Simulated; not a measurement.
# Br6Ge2, a composed functional: a self-consistent calculation at fixed positions

Program: an electronic-structure code (development build), plane waves with its own PAW datasets. The cell is a known structure type with other elements put in, at an estimated volume, with no exact symmetry. It was generated, and needn't be a real material.

## Input

Lengths are in Å, energies in eV and positions fractional. Keys for the starting density, mixing and convergence are left out.

```yaml
crystal:
  lattice:
    - [-0.01900969, 7.42379288, 0.06880493]
    - [6.46875813, -3.72846316, -0.00786406]
    - [-2.04713817, 3.65958539, -6.15270277]
  atoms:
    - { symbol: Br, position: [0.742759, 0.991807, 0.990875] }
    - { symbol: Br, position: [0.262866, 0.003307, 0.002596] }
    - { symbol: Br, position: [0.300841, 0.166907, 0.555853] }
    - { symbol: Br, position: [0.685293, 0.824528, 0.450112] }
    - { symbol: Br, position: [0.179812, 0.556718, 0.20281] }
    - { symbol: Br, position: [0.813772, 0.441818, 0.807762] }
    - { symbol: Ge, position: [0.342587, 0.910633, 0.225721] }
    - { symbol: Ge, position: [0.663661, 0.085624, 0.766246] }
kpoints:
  mp_grid: { grid: [3, 3, 3], shift: [0.0, 0.5, 0.5] }
magnetization:
  spin_polarized: false
scf:
  occupations: { method: fermi_dirac, width: 0.0956 }
hamiltonian:
  pseudopotentials: { kind: paw }
  xc:
    exchange: { pbe: { weight: 1.0, kappa: 0.61, mu: 0.2109 } }
    correlation: { pbe: 1.0 }
basis:
  ecutwfc: 420
```

## Result

- Free energy: -25228.2818 eV per cell, -3153.5352 eV per atom (its zero depends on the PAW datasets)
- Energy extrapolated to zero smearing: -25228.1898 eV per cell
- Valence electrons: 70
- k-points at the start of the run: 14
- Spin: not polarised

Electrons near each atom are the smooth valence density's integral over a sphere (radii in Å: Br 1.40, Ge 1.40). The spheres may overlap, only waves up to 11 Å⁻¹ are summed, and the values aren't ionic charges.

| Atom | Electrons |
|---|---|
| Br 1 | 6.09 |
| Br 2 | 6.09 |
| Br 3 | 6.09 |
| Br 4 | 6.13 |
| Br 5 | 6.11 |
| Br 6 | 6.11 |
| Ge 7 | 13.11 |
| Ge 8 | 13.16 |

Long-wave Fourier components of the smooth valence density, as its integral over the cell times exp(-iG·r), in electrons:

| h k l | d, Å | Re | Im |
|---|---|---|---|
| 0 0 1 | 6.178 | 7.36 | 0.39 |
| 0 1 0 | 6.127 | 27.1 | 0.51 |
| 1 0 0 | 6.085 | -13.3 | 0.15 |
| 1 -1 1 | 6.047 | -13.6 | 0.06 |
| 1 -1 0 | 5.353 | -22.4 | 0.67 |
| 0 1 -1 | 5.263 | -13.7 | -0.53 |
| 1 0 1 | 5.257 | -23.7 | 0.16 |
| 0 1 1 | 3.791 | 20.2 | 0.75 |
| 1 0 -1 | 3.773 | 24.3 | -0.28 |
| 1 -2 1 | 3.732 | -9.50 | 0.26 |
| 1 -1 2 | 3.722 | 23.3 | -0.11 |
| 1 1 0 | 3.717 | -9.17 | -0.54 |
| 2 -1 1 | 3.711 | 29.0 | 0.02 |
| 1 -1 -1 | 3.247 | -4.98 | -0.84 |

This state isn't known to be the ground state.
